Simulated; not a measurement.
# CsBiCl3, r2SCAN: a self-consistent calculation at fixed positions

Program: an electronic-structure code (development build), plane waves with its own PAW datasets. The cell is a known structure type with other elements put in, then strained and with its atoms displaced. It was generated, and needn't be a real material.

## Input

Lengths are in Å, energies in eV and positions fractional. Keys for the starting density, mixing and convergence are left out.

```yaml
crystal:
  lattice:
    - [5.661342, -0.075563, 0.027041]
    - [-0.075563, 5.580384, -0.046731]
    - [0.027041, -0.046731, 5.449208]
  atoms:
    - { symbol: Cs, position: [0.023092, 0.002484, 0.981084] }
    - { symbol: Bi, position: [0.51459, 0.474408, 0.506285] }
    - { symbol: Cl, position: [0.001698, 0.508657, 0.525683] }
    - { symbol: Cl, position: [0.512589, 0.969838, 0.459661] }
    - { symbol: Cl, position: [0.52022, 0.523445, 0.022337] }
kpoints:
  mp_grid: { grid: [3, 3, 4], shift: [0.0, 0.0, 0.0] }
magnetization:
  spin_polarized: false
scf:
  occupations: { method: fermi_dirac }
  lower_state_search: "off"
hamiltonian:
  pseudopotentials: { kind: paw }
  xc: r2scan
basis:
  ecutwfc: 500
```

## Result

- Free energy: -21354.2127 eV per cell, -4270.8425 eV per atom (its zero depends on the PAW datasets)
- Energy extrapolated to zero smearing: -21354.1734 eV per cell
- Valence electrons: 45
- k-points at the start of the run: 19
- Spin: not polarised

Electrons near each atom are the smooth valence density's integral over a sphere (radii in Å: Cs 1.40, Bi 1.40, Cl 1.28). The spheres may overlap, only waves up to 11 Å⁻¹ are summed, and the values aren't ionic charges.

| Atom | Electrons |
|---|---|
| Cs 1 | 6.66 |
| Bi 2 | 12.66 |
| Cl 3 | 6.20 |
| Cl 4 | 6.21 |
| Cl 5 | 6.22 |

Long-wave Fourier components of the smooth valence density, as its integral over the cell times exp(-iG·r), in electrons:

| h k l | d, Å | Re | Im |
|---|---|---|---|
| 1 0 0 | 5.660 | -11.6 | 1.33 |
| 0 1 0 | 5.578 | -11.5 | 0.27 |
| 0 0 1 | 5.448 | -11.3 | -0.12 |
| 1 -1 0 | 4.027 | 9.69 | -1.96 |
| 1 0 1 | 3.944 | 9.76 | 1.49 |
| 0 1 -1 | 3.931 | 9.41 | 2.23 |
| 1 1 0 | 3.921 | 9.41 | -1.51 |
| 1 0 -1 | 3.907 | 9.22 | -3.99 |
| 0 1 1 | 3.865 | 9.95 | -0.05 |
| 1 -1 1 | 3.268 | 7.09 | 1.45 |
| 1 -1 -1 | 3.210 | 6.01 | 0.42 |
| 1 1 -1 | 3.190 | 6.32 | -2.54 |
| 1 1 1 | 3.175 | 5.77 | -1.42 |
| 2 0 0 | 2.830 | 19.3 | -3.45 |

This state isn't known to be the ground state.
